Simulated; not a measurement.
# Br6Ir2, r2SCAN: a self-consistent calculation at fixed positions

Program: an electronic-structure code (development build), plane waves with its own PAW datasets. The cell is a crystal's, with a point defect. It was generated, and needn't be a real material. It carries a charge of +2 e.

## Input

Lengths are in Å, energies in eV and positions fractional. Keys for the starting density, mixing and convergence are left out.

```yaml
crystal:
  lattice:
    - [6.242618, -0.02535, 0.015491]
    - [3.1434, -5.439887, 0.018201]
    - [1.999409, 0.003258, -5.928838]
  atoms:
    - { symbol: Br, position: [0.40079, 0.653158, 0.216736] }
    - { symbol: Br, position: [0.910647, 0.675641, 0.77448] }
    - { symbol: Ir, position: [0.563701, 0.326717, 0.778097] }
    - { symbol: Br, position: [0.07765, 0.33704, 0.229418] }
    - { symbol: Br, position: [0.144982, 0.677347, 0.995331] }
    - { symbol: Ir, position: [0.821672, 0.334054, 0.998202] }
    - { symbol: Br, position: [0.249201, 0.988402, 0.763829] }
    - { symbol: Br, position: [0.800566, 0.979589, 0.233677] }
kpoints:
  mp_grid: { grid: [4, 4, 3], shift: [0.5, 0.0, 0.0] }
magnetization:
  spin_polarized: false
scf:
  occupations: { method: fermi_dirac, width: 0.0735 }
  lower_state_search: "off"
hamiltonian:
  pseudopotentials: { kind: paw }
  xc: r2scan
total_charge: 2
basis:
  ecutwfc: 500
```

## Result

- Free energy: -40660.6738 eV per cell, -5082.5842 eV per atom (its zero depends on the PAW datasets)
- Energy extrapolated to zero smearing: -40660.5919 eV per cell
- Valence electrons: 74
- k-points at the start of the run: 24
- Spin: not polarised

Electrons near each atom are the smooth valence density's integral over a sphere (radii in Å: Br 1.40, Ir 1.40). The spheres may overlap, only waves up to 11 Å⁻¹ are summed, and the values aren't ionic charges.

| Atom | Electrons |
|---|---|
| Br 1 | 6.09 |
| Br 2 | 6.06 |
| Ir 3 | 15.51 |
| Br 4 | 5.98 |
| Br 5 | 6.47 |
| Ir 6 | 15.86 |
| Br 7 | 5.95 |
| Br 8 | 6.14 |

Long-wave Fourier components of the smooth valence density, as the integral over the cell of the density times exp(-iG·r), in electrons:

| h k l | d, Å | Re | Im |
|---|---|---|---|
| 0 0 1 | 5.934 | 26.2 | 9.21 |
| 0 1 0 | 5.427 | -13.6 | -14.6 |
| 1 1 0 | 5.217 | 18.1 | -0.09 |
| 1 0 0 | 5.178 | 2.42 | 11.1 |
| 1 1 1 | 4.603 | 5.78 | -0.14 |
| 1 0 1 | 4.587 | 3.34 | -0.82 |
| 0 1 -1 | 4.012 | -16.3 | -5.00 |
| 0 1 1 | 3.997 | -2.05 | -11.4 |
| 1 1 -1 | 3.469 | 13.8 | -10.3 |
| 1 0 -1 | 3.453 | 8.14 | 16.3 |
| 1 2 0 | 3.099 | -11.3 | -7.88 |
| 1 -1 0 | 3.075 | -10.8 | -8.67 |
| 2 1 1 | 3.066 | 12.4 | -5.64 |
| 0 0 2 | 2.967 | -9.74 | 2.92 |

This state isn't known to be the ground state.
